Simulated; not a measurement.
# Sr2MnO4, PBE: a self-consistent calculation at fixed positions

Program: an electronic-structure code (development build), plane waves with its own PAW datasets. The cell is strained, with displaced atoms. It was generated, and needn't be a real material.

## Input

Lengths are in Å, energies in eV and positions fractional. Keys for the starting density, mixing and convergence are left out.

```yaml
crystal:
  lattice:
    - [-0.037483, 3.820403, 0.05045]
    - [3.8648, -0.037483, -0.025734]
    - [1.956115, 1.808224, -6.3533]
  atoms:
    - { symbol: Sr, position: [0.333959, 0.364988, 0.300657] }
    - { symbol: Sr, position: [0.636533, 0.646372, 0.733213] }
    - { symbol: Mn, position: [0.986162, 0.965425, 0.985503] }
    - { symbol: O, position: [0.549137, 0.046784, 0.975727] }
    - { symbol: O, position: [0.030647, 0.50826, 0.012959] }
    - { symbol: O, position: [0.121344, 0.172576, 0.661333] }
    - { symbol: O, position: [0.812047, 0.832626, 0.303497] }
kpoints:
  mp_grid: { grid: [5, 5, 3], shift: [0.0, 0.5, 0.0] }
magnetization:
  spin_polarized: false
scf:
  occupations: { method: fermi_dirac }
  lower_state_search: "off"
hamiltonian:
  pseudopotentials: { kind: paw }
  xc: pbe
basis:
  ecutwfc: 420
```

## Result

- Free energy: -13262.1773 eV per cell, -1894.5968 eV per atom (its zero depends on the PAW datasets)
- Energy extrapolated to zero smearing: -13262.0482 eV per cell
- Valence electrons: 59
- k-points at the start of the run: 38
- Spin: not polarised

Electrons near each atom are the smooth valence density's integral over a sphere (radii in Å: Sr 1.40, Mn 1.40, O 0.95). The spheres may overlap, only waves up to 11 Å⁻¹ are summed, and the values aren't ionic charges.

| Atom | Electrons |
|---|---|
| Sr 1 | 8.15 |
| Sr 2 | 8.15 |
| Mn 3 | 15.91 |
| O 4 | 5.74 |
| O 5 | 5.73 |
| O 6 | 5.62 |
| O 7 | 5.59 |

Long-wave Fourier components of the smooth valence density, as its integral over the cell times exp(-iG·r), in electrons:

| h k l | d, Å | Re | Im |
|---|---|---|---|
| 0 0 1 | 6.364 | 16.4 | 1.42 |
| 0 1 1 | 3.711 | 9.62 | 5.07 |
| 1 0 0 | 3.684 | 10.4 | 2.14 |
| 0 1 0 | 3.684 | 8.49 | 1.45 |
| 1 0 1 | 3.632 | 8.10 | 3.13 |
| 0 0 2 | 3.182 | 4.64 | 3.21 |
| 1 0 -1 | 2.876 | 9.68 | 2.18 |
| 0 1 2 | 2.875 | 8.41 | 1.16 |
| 0 1 -1 | 2.838 | 8.45 | 0.93 |
| 1 0 2 | 2.802 | 8.68 | -3.35 |
| 1 -1 0 | 2.743 | 17.8 | 2.35 |
| 1 1 1 | 2.690 | 17.2 | 8.99 |
| 1 -1 -1 | 2.545 | -3.65 | -1.92 |
| 1 -1 1 | 2.494 | -3.50 | -1.39 |

This state isn't known to be the ground state.
